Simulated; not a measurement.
# LaFe2As2, r2SCAN with spin-orbit coupling: a self-consistent calculation at fixed positions

Program: an electronic-structure code (development build), plane waves with its own PAW datasets. The cell is a known structure type with other elements put in, then strained and with its atoms displaced. It was generated, and needn't be a real material.

## Input

Lengths are in Å, energies in eV and positions fractional. Keys for the starting density, mixing and convergence are left out.

```yaml
crystal:
  lattice:
    - [0.005393, 3.867258, 0.007056]
    - [3.903759, 0.005393, -0.016498]
    - [1.98018, 1.925374, -6.045128]
  atoms:
    - { symbol: La, position: [0.011655, 0.016917, 0.986646] }
    - { symbol: Fe, position: [0.269301, 0.766463, 0.502833] }
    - { symbol: Fe, position: [0.768215, 0.252321, 0.494997] }
    - { symbol: As, position: [0.380163, 0.358139, 0.269665] }
    - { symbol: As, position: [0.644648, 0.641265, 0.723602] }
kpoints:
  mp_grid: { grid: [5, 5, 3], shift: [0.5, 0.0, 0.0] }
magnetization:
  noncollinear: true
  spin_orbit: true
scf:
  occupations: { method: fermi_dirac }
hamiltonian:
  pseudopotentials: { kind: paw_fr }
  xc: r2scan
basis:
  ecutwfc: 500
```

## Result

- Free energy: -24945.3859 eV per cell, -4989.0772 eV per atom (its zero depends on the PAW datasets)
- Energy extrapolated to zero smearing: -24945.2880 eV per cell
- Valence electrons: 73
- k-points at the start of the run: 38
- Spin: spinor wavefunctions, with every site's spin moment under 0.01 μB

Electrons near each atom are the smooth valence density's integral over a sphere (radii in Å: La 1.40, Fe 1.40, As 1.40). The spheres may overlap, only waves up to 11 Å⁻¹ are summed, and the values aren't ionic charges.

| Atom | Electrons |
|---|---|
| La 1 | 8.19 |
| Fe 2 | 15.97 |
| Fe 3 | 15.95 |
| As 4 | 14.44 |
| As 5 | 14.49 |

Long-wave Fourier components of the smooth valence density, as its integral over the cell times exp(-iG·r), in electrons:

| h k l | d, Å | Re | Im |
|---|---|---|---|
| 0 0 1 | 6.040 | -24.9 | 0.42 |
| 0 1 1 | 3.724 | -11.8 | -0.39 |
| 0 1 0 | 3.705 | -7.82 | -0.68 |
| 1 0 0 | 3.687 | -10.0 | 0.82 |
| 1 0 1 | 3.679 | -8.29 | 0.80 |
| 0 0 2 | 3.020 | 7.49 | 0.16 |
| 0 1 2 | 2.815 | 21.5 | 0.82 |
| 1 0 -1 | 2.794 | 18.7 | -2.05 |
| 0 1 -1 | 2.791 | 19.4 | -0.95 |
| 1 0 2 | 2.784 | 18.6 | -0.13 |
| 1 1 1 | 2.751 | 0.90 | 2.33 |
| 1 -1 0 | 2.744 | 0.52 | -0.13 |
| 1 1 2 | 2.507 | 20.3 | -3.27 |
| 1 -1 -1 | 2.506 | 21.6 | -1.32 |

A later search on this cell and these settings reached a state 206 meV per atom lower, so the state above isn't the ground state.
